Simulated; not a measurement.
# Tb2Sn12Mn12, PBE: a self-consistent calculation at fixed positions

Program: an electronic-structure code (development build), plane waves with its own PAW datasets. The cell is strained, with displaced atoms. It was generated, and needn't be a real material.

## Input

Lengths are in Å, energies in eV and positions fractional. Keys for the starting density, mixing and convergence are left out.

```yaml
crystal:
  lattice:
    - [8.465472, 4.432979, -0.075287]
    - [-2.843829, 4.471093, -0.110362]
    - [0.028615, -0.191409, 9.126277]
  atoms:
    - { symbol: Tb, position: [0.995619, 0.992169, 0.99155], spin: 6.0 }
    - { symbol: Tb, position: [0.490861, 0.476788, 0.985382], spin: 6.0 }
    - { symbol: Sn, position: [0.155885, 0.494021, 0.494381] }
    - { symbol: Sn, position: [0.659176, 0.007208, 0.498145] }
    - { symbol: Sn, position: [0.332656, 0.984277, 0.499643] }
    - { symbol: Sn, position: [0.851262, 0.529204, 0.492132] }
    - { symbol: Sn, position: [0.16279, 0.497054, 0.021754] }
    - { symbol: Sn, position: [0.663254, 0.017141, 0.993593] }
    - { symbol: Sn, position: [0.348981, 0.989823, 0.001295] }
    - { symbol: Sn, position: [0.819175, 0.524253, 0.015115] }
    - { symbol: Sn, position: [0.989038, 0.010801, 0.680706] }
    - { symbol: Sn, position: [0.491069, 0.507011, 0.661881] }
    - { symbol: Sn, position: [0.011209, 0.995117, 0.333119] }
    - { symbol: Sn, position: [0.499637, 0.466195, 0.323666] }
    - { symbol: Mn, position: [0.263714, 0.713527, 0.742141], spin: 4.5 }
    - { symbol: Mn, position: [0.752582, 0.236905, 0.760502], spin: 4.5 }
    - { symbol: Mn, position: [0.262056, 0.279154, 0.762719], spin: 4.5 }
    - { symbol: Mn, position: [0.750364, 0.755205, 0.756418], spin: 4.5 }
    - { symbol: Mn, position: [0.001585, 0.484641, 0.746693], spin: 4.5 }
    - { symbol: Mn, position: [0.490525, 0.007335, 0.760526], spin: 4.5 }
    - { symbol: Mn, position: [0.003116, 0.50906, 0.241201], spin: 4.5 }
    - { symbol: Mn, position: [0.493642, 0.029272, 0.248676], spin: 4.5 }
    - { symbol: Mn, position: [0.256964, 0.253729, 0.238044], spin: 4.5 }
    - { symbol: Mn, position: [0.736739, 0.750005, 0.248662], spin: 4.5 }
    - { symbol: Mn, position: [0.244437, 0.755093, 0.2573], spin: 4.5 }
    - { symbol: Mn, position: [0.75797, 0.27377, 0.254902], spin: 4.5 }
kpoints:
  mp_grid: { grid: [2, 4, 2], shift: [0.5, 0.0, 0.5] }
magnetization:
  spin_polarized: true
scf:
  occupations: { method: fermi_dirac }
hamiltonian:
  pseudopotentials: { kind: paw }
  xc: pbe
basis:
  ecutwfc: 420
```

## Result

- Free energy: -138963.3583 eV per cell, -5344.7445 eV per atom (its zero depends on the PAW datasets)
- Energy extrapolated to zero smearing: -138962.9423 eV per cell
- Valence electrons: 386
- k-points at the start of the run: 8
- Spin: collinear

Electrons near each atom are the smooth valence density's integral over a sphere (radii in Å: Tb 1.40, Sn 1.40, Mn 1.40). The spheres may overlap, only waves up to 11 Å⁻¹ are summed, and the values aren't ionic charges. The spin moments are the program's own, from other spheres that don't overlap.

| Atom | Electrons | Spin moment, μB |
|---|---|---|
| Tb 1 | 16.88 | 5.71 |
| Tb 2 | 16.93 | 5.71 |
| Sn 3 | 12.42 | -0.07 |
| Sn 4 | 12.33 | -0.08 |
| Sn 5 | 12.39 | -0.06 |
| Sn 6 | 12.39 | -0.07 |
| Sn 7 | 12.57 | -0.06 |
| Sn 8 | 12.55 | -0.07 |
| Sn 9 | 12.57 | -0.07 |
| Sn 10 | 12.56 | -0.07 |
| Sn 11 | 12.45 | -0.06 |
| Sn 12 | 12.45 | -0.06 |
| Sn 13 | 12.37 | -0.07 |
| Sn 14 | 12.50 | -0.04 |
| Mn 15 | 14.67 | 2.17 |
| Mn 16 | 14.56 | 2.43 |
| Mn 17 | 14.58 | 2.23 |
| Mn 18 | 14.49 | 2.48 |
| Mn 19 | 14.49 | 2.56 |
| Mn 20 | 14.61 | 2.17 |
| Mn 21 | 14.69 | 2.08 |
| Mn 22 | 14.68 | 2.14 |
| Mn 23 | 14.63 | 2.27 |
| Mn 24 | 14.52 | 2.44 |
| Mn 25 | 14.68 | 2.28 |
| Mn 26 | 14.60 | 2.35 |

Long-wave Fourier components of the smooth valence density, as its integral over the cell times exp(-iG·r), in electrons:

| h k l | d, Å | Re | Im |
|---|---|---|---|
| 1 0 0 | 9.521 | -3.25 | -2.57 |
| 0 0 1 | 9.119 | 14.2 | -1.43 |
| 1 0 -1 | 6.647 | -1.85 | 5.08 |
| 1 0 1 | 6.527 | -4.87 | -0.94 |
| 0 1 0 | 5.277 | -5.37 | -4.07 |
| 1 -1 0 | 4.790 | -22.0 | -1.46 |
| 2 0 0 | 4.761 | -15.2 | 8.75 |
| 0 1 -1 | 4.652 | 1.91 | -6.68 |
| 0 0 2 | 4.560 | -60.2 | 5.05 |
| 0 1 1 | 4.487 | 0.58 | -2.69 |
| 1 1 0 | 4.458 | -23.9 | 12.8 |
| 1 -1 1 | 4.292 | -4.38 | 2.20 |
| 2 0 -1 | 4.252 | 15.1 | -1.72 |
| 1 -1 -1 | 4.192 | 28.3 | -5.53 |

A later search on this cell and these settings reached a state 9.1 meV per atom lower, so the state above isn't the ground state. An open f shell has many self-consistent states, and a run often ends in a higher one.
